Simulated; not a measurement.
# I6Cs2Pt, r2SCAN: a self-consistent calculation at fixed positions

Program: an electronic-structure code (development build), plane waves with its own PAW datasets. The cell matches entry 7222608 of the Crystallography Open Database, at 1.027 times its volume per atom.

## Input

Lengths are in Å, energies in eV and positions fractional. Keys for the starting density, mixing and convergence are left out.

```yaml
crystal:
  lattice:
    - [0.0, 5.628368, 5.628368]
    - [5.628368, 0.0, 5.628368]
    - [5.628368, 5.628368, 0.0]
  atoms:
    - { symbol: I, position: [0.2392, 0.2392, 0.7608] }
    - { symbol: I, position: [0.7608, 0.7608, 0.2392] }
    - { symbol: I, position: [0.7608, 0.2392, 0.2392] }
    - { symbol: I, position: [0.2392, 0.7608, 0.7608] }
    - { symbol: I, position: [0.2392, 0.7608, 0.2392] }
    - { symbol: I, position: [0.7608, 0.2392, 0.7608] }
    - { symbol: Cs, position: [0.25, 0.25, 0.25] }
    - { symbol: Cs, position: [0.75, 0.75, 0.75] }
    - { symbol: Pt, position: [0.0, 0.0, 0.0] }
kpoints:
  mp_grid: { grid: [3, 3, 3], shift: [0.0, 0.0, 0.0] }
magnetization:
  spin_polarized: false
scf:
  occupations: { method: fermi_dirac }
  lower_state_search: "off"
hamiltonian:
  pseudopotentials: { kind: paw }
  xc: r2scan
basis:
  ecutwfc: 500
```

## Result

- Free energy: -69085.4449 eV per cell, -7676.1605 eV per atom (its zero depends on the PAW datasets)
- Energy extrapolated to zero smearing: -69085.4401 eV per cell
- Valence electrons: 138
- k-points at the start of the run: 4
- Spin: not polarised

Electrons near each atom are the smooth valence density's integral over a sphere (radii in Å: I 1.40, Cs 1.40, Pt 1.40). The spheres may overlap, only waves up to 11 Å⁻¹ are summed, and the values aren't ionic charges.

| Atom | Electrons |
|---|---|
| I 1 | 15.11 |
| I 2 | 15.11 |
| I 3 | 15.11 |
| I 4 | 15.11 |
| I 5 | 15.11 |
| I 6 | 15.11 |
| Cs 7 | 6.69 |
| Cs 8 | 6.69 |
| Pt 9 | 16.94 |

Long-wave Fourier components of the smooth valence density, as its integral over the cell times exp(-iG·r), in electrons:

| h k l | d, Å | Re | Im |
|---|---|---|---|
| 0 0 1 | 6.499 | 22.1 | 0.00 |
| 0 1 0 | 6.499 | 22.1 | 0.00 |
| 1 0 0 | 6.499 | 22.1 | 0.00 |
| 1 1 1 | 6.499 | 22.1 | 0.00 |
| 0 1 1 | 5.628 | 31.6 | 0.00 |
| 1 0 1 | 5.628 | 31.6 | 0.00 |
| 1 1 0 | 5.628 | 31.6 | 0.00 |
| 0 1 -1 | 3.980 | -2.06 | 0.00 |
| 1 0 -1 | 3.980 | -2.06 | 0.00 |
| 1 1 2 | 3.980 | -2.06 | 0.00 |
| 1 2 1 | 3.980 | -2.06 | 0.00 |
| 1 -1 0 | 3.980 | -2.06 | 0.00 |
| 2 1 1 | 3.980 | -2.06 | 0.00 |
| 0 1 2 | 3.394 | 10.5 | 0.00 |

This state isn't known to be the ground state.
